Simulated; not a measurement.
# Sn4Hf4, PBEsol: a self-consistent calculation at fixed positions

Program: an electronic-structure code (development build), plane waves with its own PAW datasets. The cell is strained, with displaced atoms. It was generated, and needn't be a real material.

## Input

Lengths are in Å, energies in eV and positions fractional. Keys for the starting density, mixing and convergence are left out.

```yaml
crystal:
  lattice:
    - [5.633888, -0.007653, -0.000785]
    - [-0.007653, 5.637481, -0.004416]
    - [-0.000785, -0.004416, 5.642544]
  atoms:
    - { symbol: Sn, position: [0.779213, 0.859, 0.867321] }
    - { symbol: Sn, position: [0.727734, 0.144801, 0.350031] }
    - { symbol: Sn, position: [0.399856, 0.558231, 0.074551] }
    - { symbol: Sn, position: [0.092748, 0.309076, 0.608071] }
    - { symbol: Hf, position: [0.150465, 0.181495, 0.175708] }
    - { symbol: Hf, position: [0.36124, 0.890754, 0.644754] }
    - { symbol: Hf, position: [0.687373, 0.300026, 0.828952] }
    - { symbol: Hf, position: [0.806366, 0.652686, 0.307738] }
kpoints:
  mp_grid: { grid: [3, 3, 3], shift: [0.0, 0.5, 0.0] }
magnetization:
  spin_polarized: false
scf:
  occupations: { method: cold, width: 0.0227 }
  lower_state_search: "off"
hamiltonian:
  pseudopotentials: { kind: paw }
  xc: pbesol
basis:
  ecutwfc: 420
```

## Result

- Free energy: -86187.0473 eV per cell, -10773.3809 eV per atom (its zero depends on the PAW datasets)
- Energy extrapolated to zero smearing: -86187.0471 eV per cell
- Valence electrons: 160
- k-points at the start of the run: 14
- Spin: not polarised

Electrons near each atom are the smooth valence density's integral over a sphere (radii in Å: Sn 1.40, Hf 1.40). The spheres may overlap, only waves up to 11 Å⁻¹ are summed, and the values aren't ionic charges.

| Atom | Electrons |
|---|---|
| Sn 1 | 12.64 |
| Sn 2 | 12.71 |
| Sn 3 | 12.65 |
| Sn 4 | 12.69 |
| Hf 5 | 24.19 |
| Hf 6 | 23.94 |
| Hf 7 | 24.33 |
| Hf 8 | 24.04 |

Long-wave Fourier components of the smooth valence density, as its integral over the cell times exp(-iG·r), in electrons:

| h k l | d, Å | Re | Im |
|---|---|---|---|
| 0 0 1 | 5.643 | 1.39 | -2.35 |
| 0 1 0 | 5.638 | 6.37 | -16.3 |
| 1 0 0 | 5.634 | -1.36 | 16.4 |
| 0 1 -1 | 3.991 | -11.0 | -22.8 |
| 1 -1 0 | 3.990 | 3.75 | -1.51 |
| 1 0 -1 | 3.987 | -4.81 | 27.1 |
| 1 0 1 | 3.986 | -4.20 | -18.9 |
| 0 1 1 | 3.985 | -8.34 | 1.02 |
| 1 1 0 | 3.980 | -7.74 | -29.9 |
| 1 -1 1 | 3.259 | 21.8 | -38.0 |
| 1 -1 -1 | 3.257 | 20.4 | 44.9 |
| 1 1 -1 | 3.254 | 17.9 | -9.68 |
| 1 1 1 | 3.250 | 15.6 | 36.1 |
| 0 0 2 | 2.821 | -32.4 | -3.08 |

This state isn't known to be the ground state.
